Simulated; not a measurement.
# F4Bi2I2, r2SCAN: a self-consistent calculation at fixed positions

Program: an electronic-structure code (development build), plane waves with its own PAW datasets. The cell is a known structure type with other elements put in, then strained and with its atoms displaced. It was generated, and needn't be a real material.

## Input

Lengths are in Å, energies in eV and positions fractional. Keys for the starting density, mixing and convergence are left out.

```yaml
crystal:
  lattice:
    - [3.65009, 0.028455, -0.021846]
    - [0.088247, 11.647506, -0.320898]
    - [-0.025535, -0.120946, 4.195691]
  atoms:
    - { symbol: F, position: [0.486729, 0.083313, 0.215814] }
    - { symbol: F, position: [0.490507, 0.415545, 0.19533] }
    - { symbol: F, position: [0.476603, 0.912789, 0.807063] }
    - { symbol: F, position: [0.486965, 0.587427, 0.811348] }
    - { symbol: Bi, position: [0.991732, 0.999697, 0.440194] }
    - { symbol: Bi, position: [0.958333, 0.488416, 0.480623] }
    - { symbol: I, position: [0.002553, 0.245874, 0.789159] }
    - { symbol: I, position: [0.036905, 0.751809, 0.286061] }
kpoints:
  mp_grid: { grid: [5, 2, 4], shift: [0.5, 0.5, 0.5] }
magnetization:
  spin_polarized: false
scf:
  occupations: { method: fermi_dirac }
  lower_state_search: "off"
hamiltonian:
  pseudopotentials: { kind: paw }
  xc: r2scan
basis:
  ecutwfc: 500
```

## Result

- Free energy: -43116.8570 eV per cell, -5389.6071 eV per atom (its zero depends on the PAW datasets)
- Energy extrapolated to zero smearing: -43116.8263 eV per cell
- Valence electrons: 92
- k-points at the start of the run: 20
- Spin: not polarised

Electrons near each atom are the smooth valence density's integral over a sphere (radii in Å: F 0.96, Bi 1.40, I 1.40). The spheres may overlap, only waves up to 11 Å⁻¹ are summed, and the values aren't ionic charges.

| Atom | Electrons |
|---|---|
| F 1 | 6.70 |
| F 2 | 6.70 |
| F 3 | 6.64 |
| F 4 | 6.64 |
| Bi 5 | 12.47 |
| Bi 6 | 12.44 |
| I 7 | 15.08 |
| I 8 | 15.06 |

Long-wave Fourier components of the smooth valence density, as its integral over the cell times exp(-iG·r), in electrons:

| h k l | d, Å | Re | Im |
|---|---|---|---|
| 0 1 0 | 11.632 | 0.69 | -0.69 |
| 0 2 0 | 5.816 | 7.16 | 1.41 |
| 0 0 1 | 4.191 | -11.4 | -5.18 |
| 0 1 -1 | 4.015 | -12.2 | -2.03 |
| 0 3 0 | 3.877 | -1.01 | -1.98 |
| 0 1 1 | 3.874 | 11.5 | -6.68 |
| 1 0 0 | 3.650 | 17.3 | -2.22 |
| 1 1 0 | 3.497 | 3.62 | -3.41 |
| 0 2 -1 | 3.494 | -14.5 | 3.88 |
| 1 -1 0 | 3.467 | -2.11 | -1.21 |
| 0 2 1 | 3.313 | -12.3 | -5.61 |
| 1 2 0 | 3.112 | -15.4 | 4.92 |
| 1 -2 0 | 3.071 | -15.2 | 3.11 |
| 0 3 -1 | 2.929 | 40.0 | 9.57 |

This state isn't known to be the ground state.
